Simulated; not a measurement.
# Ag6Ca10, PBE: a self-consistent calculation at fixed positions

Program: an electronic-structure code (development build), plane waves with its own PAW datasets. The cell is a slab in vacuum. It was generated, and needn't be a real material.

## Input

Lengths are in Å, energies in eV and positions fractional. Keys for the starting density, mixing and convergence are left out.

```yaml
crystal:
  lattice:
    - [7.91828, 0.0, 0.0]
    - [3.992358, -8.522197, 0.0]
    - [0.0, 0.0, 16.147986]
  atoms:
    - { symbol: Ag, position: [0.16715, 0.646265, 0.140633] }
    - { symbol: Ag, position: [0.538275, 0.869627, 0.362996] }
    - { symbol: Ca, position: [0.974775, 0.032535, 0.031555] }
    - { symbol: Ca, position: [0.352171, 0.26214, 0.254628] }
    - { symbol: Ag, position: [0.754498, 0.210851, 0.199027] }
    - { symbol: Ag, position: [0.331391, 0.085527, 0.087169] }
    - { symbol: Ag, position: [0.935781, 0.324614, 0.309617] }
    - { symbol: Ag, position: [0.3536, 0.445722, 0.423137] }
    - { symbol: Ca, position: [0.713277, 0.876893, 0.168824] }
    - { symbol: Ca, position: [0.156928, 0.954705, 0.252069] }
    - { symbol: Ca, position: [0.480273, 0.718306, 0.022979] }
    - { symbol: Ca, position: [0.739432, 0.111932, 0.393024] }
    - { symbol: Ca, position: [0.522382, 0.568624, 0.259987] }
    - { symbol: Ca, position: [0.980851, 0.650083, 0.34055] }
    - { symbol: Ca, position: [0.951293, 0.415606, 0.11407] }
    - { symbol: Ca, position: [0.493414, 0.338965, 0.038136] }
kpoints:
  mp_grid: { grid: [3, 2, 1], shift: [0.0, 0.0, 0.0] }
magnetization:
  spin_polarized: false
scf:
  occupations: { method: fermi_dirac }
  lower_state_search: "off"
hamiltonian:
  pseudopotentials: { kind: paw }
  xc: pbe
basis:
  ecutwfc: 420
```

## Result

- Free energy: -63710.5303 eV per cell, -3981.9081 eV per atom (its zero depends on the PAW datasets)
- Energy extrapolated to zero smearing: -63710.3077 eV per cell
- Valence electrons: 214
- k-points at the start of the run: 4
- Spin: not polarised

Electrons near each atom are the smooth valence density's integral over a sphere (radii in Å: Ag 1.40, Ca 1.40). The spheres may overlap, only waves up to 11 Å⁻¹ are summed, and the values aren't ionic charges.

| Atom | Electrons |
|---|---|
| Ag 1 | 17.95 |
| Ag 2 | 17.94 |
| Ca 3 | 8.32 |
| Ca 4 | 8.38 |
| Ag 5 | 18.06 |
| Ag 6 | 18.00 |
| Ag 7 | 18.02 |
| Ag 8 | 17.95 |
| Ca 9 | 8.35 |
| Ca 10 | 8.33 |
| Ca 11 | 8.31 |
| Ca 12 | 8.30 |
| Ca 13 | 8.34 |
| Ca 14 | 8.32 |
| Ca 15 | 8.33 |
| Ca 16 | 8.33 |

Long-wave Fourier components of the smooth valence density, as the integral over the cell of the density times exp(-iG·r), in electrons:

| h k l | d, Å | Re | Im |
|---|---|---|---|
| 0 0 1 | 16.148 | 24.9 | -146 |
| 0 1 0 | 8.522 | -1.69 | -21.4 |
| 0 0 2 | 8.074 | -22.7 | -7.76 |
| 0 1 1 | 7.537 | -1.48 | -0.07 |
| 0 1 -1 | 7.537 | 31.4 | -3.73 |
| 1 1 0 | 7.192 | 7.25 | 6.59 |
| 1 0 0 | 7.170 | -14.3 | -8.37 |
| 1 1 1 | 6.570 | 9.18 | -12.7 |
| 1 1 -1 | 6.570 | 6.84 | -7.70 |
| 1 0 1 | 6.553 | 8.66 | -10.7 |
| 1 0 -1 | 6.553 | 3.91 | -11.0 |
| 0 1 2 | 5.861 | -1.59 | -2.36 |
| 0 1 -2 | 5.861 | 4.75 | 17.5 |
| 0 0 3 | 5.383 | 18.6 | -37.1 |

This state isn't known to be the ground state.
